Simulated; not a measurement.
# Ag2Sc2O4, r2SCAN with spin-orbit coupling: a self-consistent calculation at fixed positions

Program: an electronic-structure code (development build), plane waves with its own PAW datasets. The cell is strained, with displaced atoms. It was generated, and needn't be a real material.

## Input

Lengths are in Å, energies in eV and positions fractional. Keys for the starting density, mixing and convergence are left out.

```yaml
crystal:
  lattice:
    - [1.589881, 2.705643, -0.03242]
    - [-1.597988, 2.710324, 0.036487]
    - [-0.263998, 0.008995, 12.108117]
  atoms:
    - { symbol: Ag, position: [0.327194, 0.326883, 0.250923] }
    - { symbol: Ag, position: [0.67547, 0.664576, 0.745233] }
    - { symbol: Sc, position: [0.005652, 0.991039, 0.999011] }
    - { symbol: Sc, position: [0.999379, 0.996121, 0.499898] }
    - { symbol: O, position: [0.336775, 0.338388, 0.084952] }
    - { symbol: O, position: [0.675402, 0.653065, 0.584058] }
    - { symbol: O, position: [0.343917, 0.323352, 0.420619] }
    - { symbol: O, position: [0.668886, 0.65054, 0.91925] }
kpoints:
  mp_grid: { grid: [7, 7, 2], shift: [0.5, 0.0, 0.0] }
magnetization:
  noncollinear: true
  spin_orbit: true
scf:
  occupations: { method: fermi_dirac }
hamiltonian:
  pseudopotentials: { kind: paw_fr }
  xc: r2scan
basis:
  ecutwfc: 500
```

## Result

- Free energy: -21755.8504 eV per cell, -2719.4813 eV per atom (its zero depends on the PAW datasets)
- Energy extrapolated to zero smearing: -21755.8504 eV per cell
- Valence electrons: 84
- k-points at the start of the run: 50
- Spin: spinor wavefunctions, with every site's spin moment under 0.01 μB

Electrons near each atom are the smooth valence density's integral over a sphere (radii in Å: Ag 1.40, Sc 1.40, O 0.95). The spheres may overlap, only waves up to 11 Å⁻¹ are summed, and the values aren't ionic charges.

| Atom | Electrons |
|---|---|
| Ag 1 | 18.20 |
| Ag 2 | 18.23 |
| Sc 3 | 10.21 |
| Sc 4 | 10.24 |
| O 5 | 5.80 |
| O 6 | 5.83 |
| O 7 | 5.82 |
| O 8 | 5.80 |

Long-wave Fourier components of the smooth valence density, as the integral over the cell of the density times exp(-iG·r), in electrons:

| h k l | d, Å | Re | Im |
|---|---|---|---|
| 0 0 1 | 12.100 | -0.69 | 0.06 |
| 0 0 2 | 6.050 | -3.84 | -1.03 |
| 0 0 3 | 4.033 | 1.37 | 0.20 |
| 0 0 4 | 3.025 | 29.5 | 1.88 |
| 0 1 0 | 2.749 | -9.00 | -0.33 |
| 1 0 0 | 2.742 | -7.80 | 0.25 |
| 1 1 0 | 2.708 | -9.17 | -0.07 |
| 0 1 1 | 2.703 | -27.4 | -0.71 |
| 1 0 -1 | 2.696 | 28.0 | -1.01 |
| 0 1 -1 | 2.659 | 26.8 | 1.07 |
| 1 0 1 | 2.654 | -27.1 | -0.04 |
| 1 1 1 | 2.643 | 26.8 | 0.56 |
| 1 1 -1 | 2.642 | -25.6 | -0.41 |
| 0 1 2 | 2.540 | 18.0 | 1.19 |

This state isn't known to be the ground state.
